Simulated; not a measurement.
# Os2O4, r2SCAN +U with spin-orbit coupling: a self-consistent calculation at fixed positions

Program: an electronic-structure code (development build), plane waves with its own PAW datasets. The cell is a known structure type with other elements put in, at an estimated volume. It was generated, and needn't be a real material.

## Input

Lengths are in Å, energies in eV and positions fractional. Keys for the starting density, mixing and convergence are left out.

```yaml
crystal:
  lattice:
    - [4.60772541, 0.0, 0.0]
    - [0.0, 4.60772541, 0.0]
    - [0.0, 0.0, 3.02889603]
  atoms:
    - { symbol: Os, position: [0.0, 0.0, 0.0] }
    - { symbol: Os, position: [0.5, 0.5, 0.5] }
    - { symbol: O, position: [0.304, 0.304, 0.0] }
    - { symbol: O, position: [0.696, 0.696, 0.0] }
    - { symbol: O, position: [0.804, 0.196, 0.5] }
    - { symbol: O, position: [0.196, 0.804, 0.5] }
kpoints:
  mp_grid: { grid: [4, 4, 6], shift: [0.0, 0.0, 0.0] }
magnetization:
  noncollinear: true
  spin_orbit: true
scf:
  occupations: { method: fermi_dirac }
hamiltonian:
  pseudopotentials: { kind: paw_fr }
  xc: r2scan
  hubbard:
    projectors: all-electron-ortho-atomic
    sites: [{ species: Os, l: d, u_eff: 1.74 }]
basis:
  ecutwfc: 500
```

## Result

- Free energy: -25012.8197 eV per cell, -4168.8033 eV per atom (its zero depends on the PAW datasets)
- Energy extrapolated to zero smearing: -25012.7832 eV per cell
- Valence electrons: 56
- k-points at the start of the run: 24
- Spin: spinor wavefunctions, with every site's spin moment under 0.01 μB

Electrons near each atom are the smooth valence density's integral over a sphere (radii in Å: Os 1.40, O 0.95). The spheres may overlap, only waves up to 11 Å⁻¹ are summed, and the values aren't ionic charges.

| Atom | Electrons |
|---|---|
| Os 1 | 15.48 |
| Os 2 | 15.48 |
| O 3 | 5.84 |
| O 4 | 5.84 |
| O 5 | 5.84 |
| O 6 | 5.84 |

Eigenvalues of the Hubbard occupation matrices (spin and orbital together):

- Os 1 5d: 0.36 0.36 0.38 0.38 0.50 0.50 0.84 0.84 0.96 0.96
- Os 2 5d: 0.36 0.36 0.38 0.38 0.50 0.50 0.84 0.84 0.96 0.96

Long-wave Fourier components of the smooth valence density, as its integral over the cell times exp(-iG·r), in electrons:

| h k l | d, Å | Re | Im |
|---|---|---|---|
| 1 1 0 | 3.258 | 21.3 | 0.00 |
| 1 -1 0 | 3.258 | 21.3 | 0.00 |
| 0 1 1 | 2.531 | 9.60 | 0.00 |
| 0 1 -1 | 2.531 | 9.60 | 0.00 |
| 1 0 1 | 2.531 | 9.60 | 0.00 |
| 1 0 -1 | 2.531 | 9.60 | 0.00 |
| 0 2 0 | 2.304 | 2.02 | 0.00 |
| 2 0 0 | 2.304 | 2.02 | 0.00 |
| 1 1 1 | 2.218 | -12.1 | 0.00 |
| 1 1 -1 | 2.218 | -12.1 | 0.00 |
| 1 -1 1 | 2.218 | 12.1 | 0.00 |
| 1 -1 -1 | 2.218 | 12.1 | 0.00 |
| 1 2 0 | 2.061 | 7.53 | 0.00 |
| 1 -2 0 | 2.061 | -7.53 | 0.00 |

A later search on this cell and these settings reached a state 46 meV per atom lower, so the state above isn't the ground state.
